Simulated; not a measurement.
# O6La2V2, r2SCAN: a self-consistent calculation at fixed positions

Program: an electronic-structure code (development build), plane waves with its own PAW datasets. The cell matches entry 4124856 of the Crystallography Open Database, at 0.964 times its volume per atom.

## Input

Lengths are in Å, energies in eV and positions fractional. Keys for the starting density, mixing and convergence are left out.

```yaml
crystal:
  lattice:
    - [3.86197228, 0.0, 0.0]
    - [0.0, 7.72394456, 0.0]
    - [0.0, 0.0, 3.86197228]
  atoms:
    - { symbol: O, position: [0.5, 0.25, 0.0], spin: 0.0 }
    - { symbol: O, position: [0.5, 0.75, 0.0], spin: 0.0 }
    - { symbol: O, position: [0.0, 0.25, 0.5], spin: 0.0 }
    - { symbol: O, position: [0.0, 0.75, 0.5], spin: 0.0 }
    - { symbol: O, position: [0.5, 0.0, 0.5], spin: 0.0 }
    - { symbol: O, position: [0.5, 0.5, 0.5], spin: 0.0 }
    - { symbol: La, position: [0.0, 0.0, 0.0], spin: 0.0 }
    - { symbol: La, position: [0.0, 0.5, 0.0], spin: 0.0 }
    - { symbol: V, position: [0.5, 0.25, 0.5], spin: 2.0 }
    - { symbol: V, position: [0.5, 0.75, 0.5], spin: -2.0 }
kpoints:
  mp_grid: { grid: [5, 3, 5], shift: [0.0, 0.0, 0.0] }
magnetization:
  spin_polarized: true
scf:
  occupations: { method: fermi_dirac }
hamiltonian:
  pseudopotentials: { kind: paw }
  xc: r2scan
basis:
  ecutwfc: 500
```

## Result

- Free energy: -21791.7554 eV per cell, -2179.1755 eV per atom (its zero depends on the PAW datasets)
- Energy extrapolated to zero smearing: -21791.6779 eV per cell
- Valence electrons: 84
- k-points at the start of the run: 12
- Spin: collinear
- Total spin moment of the cell: about 0.0 μB

Electrons near each atom are the smooth valence density's integral over a sphere (radii in Å: O 0.95, La 1.40, V 1.40). The spheres may overlap, only waves up to 11 Å⁻¹ are summed, and the values aren't ionic charges. The spin moments are the program's own, from other spheres that don't overlap.

| Atom | Electrons | Spin moment, μB |
|---|---|---|
| O 1 | 5.80 | -0.01 |
| O 2 | 5.80 | 0.01 |
| O 3 | 5.80 | -0.01 |
| O 4 | 5.80 | 0.01 |
| O 5 | 5.81 | 0.00 |
| O 6 | 5.81 | 0.00 |
| La 7 | 8.11 | 0.00 |
| La 8 | 8.11 | 0.00 |
| V 9 | 13.57 | 1.32 |
| V 10 | 13.57 | -1.32 |

Long-wave Fourier components of the smooth valence density, as the integral over the cell of the density times exp(-iG·r), in electrons:

| h k l | d, Å | Re | Im |
|---|---|---|---|
| 0 0 1 | 3.862 | -18.2 | 0.00 |
| 0 2 0 | 3.862 | -18.2 | 0.00 |
| 1 0 0 | 3.862 | -18.2 | 0.00 |
| 0 2 1 | 2.731 | 13.7 | 0.00 |
| 0 2 -1 | 2.731 | 13.7 | 0.00 |
| 1 0 1 | 2.731 | 13.7 | 0.00 |
| 1 0 -1 | 2.731 | 13.7 | 0.00 |
| 1 2 0 | 2.731 | 13.7 | 0.00 |
| 1 -2 0 | 2.731 | 13.7 | 0.00 |
| 1 2 1 | 2.230 | 12.3 | 0.00 |
| 1 2 -1 | 2.230 | 12.3 | 0.00 |
| 1 -2 1 | 2.230 | 12.3 | 0.00 |
| 1 -2 -1 | 2.230 | 12.3 | 0.00 |
| 0 0 2 | 1.931 | 30.8 | 0.00 |

This state isn't known to be the ground state.
